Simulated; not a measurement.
# H4Br4Hg6, PBEsol: a self-consistent calculation at fixed positions

Program: an electronic-structure code (development build), plane waves with its own PAW datasets. The cell is a known structure type with other elements put in, then strained and with its atoms displaced. It was generated, and needn't be a real material.

## Input

Lengths are in Å, energies in eV and positions fractional. Keys for the starting density, mixing and convergence are left out.

```yaml
crystal:
  lattice:
    - [-4.280106, 4.274854, 4.336486]
    - [4.223192, -4.226624, 4.231343]
    - [4.324145, 4.270663, -4.288257]
  atoms:
    - { symbol: H, position: [0.536413, 0.55049, 0.550062] }
    - { symbol: H, position: [0.489228, 0.98862, 0.942732] }
    - { symbol: H, position: [0.946676, 0.491933, 0.009761] }
    - { symbol: H, position: [0.993542, 0.949372, 0.516889] }
    - { symbol: Br, position: [0.026116, 0.037398, 0.020562] }
    - { symbol: Br, position: [0.512588, 0.010489, 0.463847] }
    - { symbol: Br, position: [0.461231, 0.497499, 0.989374] }
    - { symbol: Br, position: [0.984159, 0.435795, 0.489358] }
    - { symbol: Hg, position: [0.266121, 0.550267, 0.298224] }
    - { symbol: Hg, position: [0.744887, 0.93675, 0.217255] }
    - { symbol: Hg, position: [0.301261, 0.247733, 0.534859] }
    - { symbol: Hg, position: [0.195497, 0.752299, 0.935558] }
    - { symbol: Hg, position: [0.556247, 0.293011, 0.238903] }
    - { symbol: Hg, position: [0.943925, 0.199544, 0.765873] }
kpoints:
  mp_grid: { grid: [3, 3, 3], shift: [0.0, 0.0, 0.0] }
magnetization:
  spin_polarized: false
scf:
  occupations: { method: fermi_dirac }
  lower_state_search: "off"
hamiltonian:
  pseudopotentials: { kind: paw }
  xc: pbesol
basis:
  ecutwfc: 420
```

## Result

- Free energy: -93011.5742 eV per cell, -6643.6839 eV per atom (its zero depends on the PAW datasets)
- Energy extrapolated to zero smearing: -93011.5137 eV per cell
- Valence electrons: 152
- k-points at the start of the run: 14
- Spin: not polarised

Electrons near each atom are the smooth valence density's integral over a sphere (radii in Å: H 0.66, Br 1.40, Hg 1.40). The spheres may overlap, only waves up to 11 Å⁻¹ are summed, and the values aren't ionic charges.

| Atom | Electrons |
|---|---|
| H 1 | 0.49 |
| H 2 | 0.49 |
| H 3 | 0.49 |
| H 4 | 0.49 |
| Br 5 | 6.09 |
| Br 6 | 6.08 |
| Br 7 | 6.06 |
| Br 8 | 6.06 |
| Hg 9 | 18.48 |
| Hg 10 | 18.51 |
| Hg 11 | 18.50 |
| Hg 12 | 18.49 |
| Hg 13 | 18.51 |
| Hg 14 | 18.54 |

Long-wave Fourier components of the smooth valence density, as its integral over the cell times exp(-iG·r), in electrons:

| h k l | d, Å | Re | Im |
|---|---|---|---|
| 1 0 -1 | 6.091 | 0.84 | -27.8 |
| 1 0 0 | 6.085 | -1.93 | -21.8 |
| 0 0 1 | 6.074 | 0.40 | -24.7 |
| 0 1 -1 | 6.016 | -0.02 | 22.3 |
| 1 -1 0 | 6.011 | 0.68 | 24.6 |
| 0 1 0 | 6.010 | 1.07 | -24.7 |
| 1 1 -1 | 4.283 | -8.90 | -5.56 |
| 1 -1 -1 | 4.273 | -12.6 | 1.77 |
| 1 -1 1 | 4.272 | -10.3 | -4.23 |
| 2 0 -1 | 3.518 | 18.4 | -35.3 |
| 1 0 -2 | 3.512 | -15.6 | -38.8 |
| 1 0 1 | 3.508 | 17.8 | 34.9 |
| 1 1 -2 | 3.503 | -18.0 | -36.0 |
| 2 -1 -1 | 3.500 | -10.4 | 38.6 |

This state isn't known to be the ground state.
